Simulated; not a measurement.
# Lu2Na6O8, r2SCAN: a self-consistent calculation at fixed positions

Program: an electronic-structure code (development build), plane waves with its own PAW datasets. The cell is a known structure type with other elements put in, at an estimated volume. It was generated, and needn't be a real material.

## Input

Lengths are in Å, energies in eV and positions fractional. Keys for the starting density, mixing and convergence are left out.

```yaml
crystal:
  lattice:
    - [0.0, 4.752778, 3.281147]
    - [0.0, -4.752778, 3.281147]
    - [6.562382, 0.0, -3.281147]
  atoms:
    - { symbol: Lu, position: [0.1315, 0.1315, 0.263] }
    - { symbol: Lu, position: [0.8685, 0.8685, 0.737] }
    - { symbol: Na, position: [0.614, 0.614, 0.228] }
    - { symbol: Na, position: [0.386, 0.386, 0.772] }
    - { symbol: Na, position: [0.5, 0.0, 0.0] }
    - { symbol: Na, position: [0.0, 0.5, 0.0] }
    - { symbol: Na, position: [0.75, 0.25, 0.5] }
    - { symbol: Na, position: [0.25, 0.75, 0.5] }
    - { symbol: O, position: [0.75, 0.75, 0.0] }
    - { symbol: O, position: [0.25, 0.25, 0.0] }
    - { symbol: O, position: [0.5, 0.5, 0.5] }
    - { symbol: O, position: [0.0, 0.0, 0.5] }
    - { symbol: O, position: [0.3869, 0.9157, 0.3026] }
    - { symbol: O, position: [0.6131, 0.0843, 0.6974] }
    - { symbol: O, position: [0.9157, 0.3869, 0.3026] }
    - { symbol: O, position: [0.0843, 0.6131, 0.6974] }
kpoints:
  mp_grid: { grid: [4, 4, 3], shift: [0.0, 0.0, 0.0] }
magnetization:
  spin_polarized: false
scf:
  occupations: { method: fermi_dirac, width: 0.1275 }
  lower_state_search: "off"
hamiltonian:
  pseudopotentials: { kind: paw }
  xc: r2scan
basis:
  ecutwfc: 500
```

## Result

- Free energy: -42975.5024 eV per cell, -2685.9689 eV per atom (its zero depends on the PAW datasets)
- Energy extrapolated to zero smearing: -42975.0682 eV per cell
- Valence electrons: 152
- k-points at the start of the run: 17
- Spin: not polarised

Electrons near each atom are the smooth valence density's integral over a sphere (radii in Å: Lu 1.40, Na 1.40, O 0.95). The spheres may overlap, only waves up to 11 Å⁻¹ are summed, and the values aren't ionic charges.

| Atom | Electrons |
|---|---|
| Lu 1 | 22.95 |
| Lu 2 | 22.95 |
| Na 3 | 8.52 |
| Na 4 | 8.52 |
| Na 5 | 8.37 |
| Na 6 | 8.37 |
| Na 7 | 9.01 |
| Na 8 | 9.01 |
| O 9 | 5.63 |
| O 10 | 5.63 |
| O 11 | 5.61 |
| O 12 | 5.61 |
| O 13 | 5.53 |
| O 14 | 5.53 |
| O 15 | 5.53 |
| O 16 | 5.53 |

Long-wave Fourier components of the smooth valence density, as its integral over the cell times exp(-iG·r), in electrons:

| h k l | d, Å | Re | Im |
|---|---|---|---|
| 0 0 1 | 6.562 | -9.01 | 0.00 |
| 0 1 0 | 4.994 | 18.0 | 0.00 |
| 0 1 -1 | 4.994 | 18.0 | 0.00 |
| 1 0 0 | 4.994 | 18.0 | 0.00 |
| 1 0 -1 | 4.994 | 18.0 | 0.00 |
| 1 -1 0 | 4.753 | 26.8 | 0.00 |
| 1 -1 1 | 3.849 | 5.64 | 0.00 |
| 1 -1 -1 | 3.849 | 5.64 | 0.00 |
| 0 1 1 | 3.399 | -22.9 | 0.00 |
| 0 1 -2 | 3.399 | -22.9 | 0.00 |
| 1 0 1 | 3.399 | -22.9 | 0.00 |
| 1 0 -2 | 3.399 | -22.9 | 0.00 |
| 0 0 2 | 3.281 | -17.1 | 0.00 |
| 1 1 -1 | 3.281 | 21.9 | 0.00 |

This state isn't known to be the ground state.
